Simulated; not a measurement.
# NbLiK2F6, r2SCAN +U with spin-orbit coupling: a self-consistent calculation at fixed positions

Program: an electronic-structure code (development build), plane waves with its own PAW datasets. The cell is a known structure type with other elements put in, at an estimated volume. It was generated, and needn't be a real material.

## Input

Lengths are in Å, energies in eV and positions fractional. Keys for the starting density, mixing and convergence are left out.

```yaml
crystal:
  lattice:
    - [0.0, 4.13815107, 4.13815107]
    - [4.13815107, 0.0, 4.13815107]
    - [4.13815107, 4.13815107, 0.0]
  atoms:
    - { symbol: Nb, position: [0.0, 0.0, 0.0] }
    - { symbol: Li, position: [0.5, 0.5, 0.5] }
    - { symbol: K, position: [0.25, 0.25, 0.25] }
    - { symbol: K, position: [0.75, 0.75, 0.75] }
    - { symbol: F, position: [0.747695162, 0.252304838, 0.252304838] }
    - { symbol: F, position: [0.252304838, 0.747695162, 0.747695162] }
    - { symbol: F, position: [0.252304838, 0.747695162, 0.252304838] }
    - { symbol: F, position: [0.747695162, 0.252304838, 0.747695162] }
    - { symbol: F, position: [0.252304838, 0.252304838, 0.747695162] }
    - { symbol: F, position: [0.747695162, 0.747695162, 0.252304838] }
kpoints:
  mp_grid: { grid: [4, 4, 4], shift: [0.0, 0.0, 0.0] }
magnetization:
  noncollinear: true
  spin_orbit: true
scf:
  occupations: { method: fermi_dirac }
hamiltonian:
  pseudopotentials: { kind: paw_fr }
  xc: r2scan
  hubbard:
    projectors: all-electron-ortho-atomic
    sites: [{ species: Nb, l: d, u_eff: 3.7 }]
basis:
  ecutwfc: 500
```

## Result

- Free energy: -12715.6170 eV per cell, -1271.5617 eV per atom (its zero depends on the PAW datasets)
- Energy extrapolated to zero smearing: -12715.6169 eV per cell
- Valence electrons: 76
- k-points at the start of the run: 36 (the crystal's symmetry wasn't imposed)
- Spin: spinor wavefunctions, with every site's spin moment under 0.01 μB

Electrons near each atom are the smooth valence density's integral over a sphere (radii in Å: Nb 1.40, Li 1.40, K 1.40, F 0.96). The spheres may overlap, only waves up to 11 Å⁻¹ are summed, and the values aren't ionic charges.

| Atom | Electrons |
|---|---|
| Nb 1 | 11.41 |
| Li 2 | 3.26 |
| K 3 | 7.82 |
| K 4 | 7.82 |
| F 5 | 6.76 |
| F 6 | 6.76 |
| F 7 | 6.76 |
| F 8 | 6.76 |
| F 9 | 6.76 |
| F 10 | 6.76 |

Eigenvalues of the Hubbard occupation matrices (spin and orbital together):

- Nb 1 4d: 0.12 0.12 0.12 0.12 0.19 0.19 0.20 0.20 0.99 0.99

Long-wave Fourier components of the smooth valence density, as its integral over the cell times exp(-iG·r), in electrons:

| h k l | d, Å | Re | Im |
|---|---|---|---|
| 0 0 1 | 4.778 | 6.64 | 0.00 |
| 0 1 0 | 4.778 | 6.64 | 0.00 |
| 1 0 0 | 4.778 | 6.64 | 0.00 |
| 1 1 1 | 4.778 | 6.64 | 0.00 |
| 0 1 1 | 4.138 | 10.7 | 0.00 |
| 1 0 1 | 4.138 | 10.8 | 0.00 |
| 1 1 0 | 4.138 | 10.7 | 0.00 |
| 1 2 1 | 2.926 | 7.26 | 0.00 |
| 2 1 1 | 2.926 | 7.30 | 0.00 |
| 0 1 -1 | 2.926 | 7.30 | 0.00 |
| 1 0 -1 | 2.926 | 7.26 | 0.00 |
| 1 1 2 | 2.926 | 7.30 | 0.00 |
| 1 -1 0 | 2.926 | 7.30 | 0.00 |
| 0 1 2 | 2.495 | 3.87 | 0.00 |

A later search on this cell and these settings reached a state 135 meV per atom lower, so the state above isn't the ground state.
